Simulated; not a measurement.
# CsHgCl3, r2SCAN: a self-consistent calculation at fixed positions

Program: an electronic-structure code (development build), plane waves with its own PAW datasets. The cell is strained, with displaced atoms. It was generated, and needn't be a real material.

## Input

Lengths are in Å, energies in eV and positions fractional. Keys for the starting density, mixing and convergence are left out.

```yaml
crystal:
  lattice:
    - [5.550728, -0.021693, 0.039741]
    - [-0.021693, 5.597892, 0.000942]
    - [0.039741, 0.000942, 5.560405]
  atoms:
    - { symbol: Cs, position: [0.99288, 0.978235, 0.043428] }
    - { symbol: Hg, position: [0.505429, 0.514085, 0.492707] }
    - { symbol: Cl, position: [0.993937, 0.518405, 0.473952] }
    - { symbol: Cl, position: [0.473542, 0.999213, 0.529593] }
    - { symbol: Cl, position: [0.501025, 0.480552, 0.964805] }
kpoints:
  mp_grid: { grid: [3, 3, 3], shift: [0.5, 0.0, 0.0] }
magnetization:
  spin_polarized: false
scf:
  occupations: { method: fermi_dirac }
  lower_state_search: "off"
hamiltonian:
  pseudopotentials: { kind: paw }
  xc: r2scan
basis:
  ecutwfc: 500
```

## Result

- Free energy: -22771.0921 eV per cell, -4554.2184 eV per atom (its zero depends on the PAW datasets)
- Energy extrapolated to zero smearing: -22771.0905 eV per cell
- Valence electrons: 50
- k-points at the start of the run: 14
- Spin: not polarised

Electrons near each atom are the smooth valence density's integral over a sphere (radii in Å: Cs 1.40, Hg 1.40, Cl 1.28). The spheres may overlap, only waves up to 11 Å⁻¹ are summed, and the values aren't ionic charges.

| Atom | Electrons |
|---|---|
| Cs 1 | 6.66 |
| Hg 2 | 18.29 |
| Cl 3 | 6.16 |
| Cl 4 | 6.15 |
| Cl 5 | 6.16 |

Long-wave Fourier components of the smooth valence density, as its integral over the cell times exp(-iG·r), in electrons:

| h k l | d, Å | Re | Im |
|---|---|---|---|
| 0 1 0 | 5.598 | -16.5 | 2.35 |
| 0 0 1 | 5.560 | -16.8 | -1.04 |
| 1 0 0 | 5.550 | -16.5 | 0.16 |
| 1 -1 0 | 3.957 | 14.7 | -1.73 |
| 1 0 1 | 3.956 | 14.7 | -2.96 |
| 0 1 1 | 3.946 | 14.9 | -1.79 |
| 0 1 -1 | 3.944 | 14.0 | -1.92 |
| 1 1 0 | 3.926 | 14.4 | -0.91 |
| 1 0 -1 | 3.900 | 14.1 | 3.52 |
| 1 -1 1 | 3.239 | 1.54 | -1.06 |
| 1 1 1 | 3.223 | 1.65 | 2.28 |
| 1 -1 -1 | 3.209 | 1.30 | 0.44 |
| 1 1 -1 | 3.191 | 1.21 | 3.68 |
| 0 2 0 | 2.799 | 23.3 | -1.32 |

This state isn't known to be the ground state.
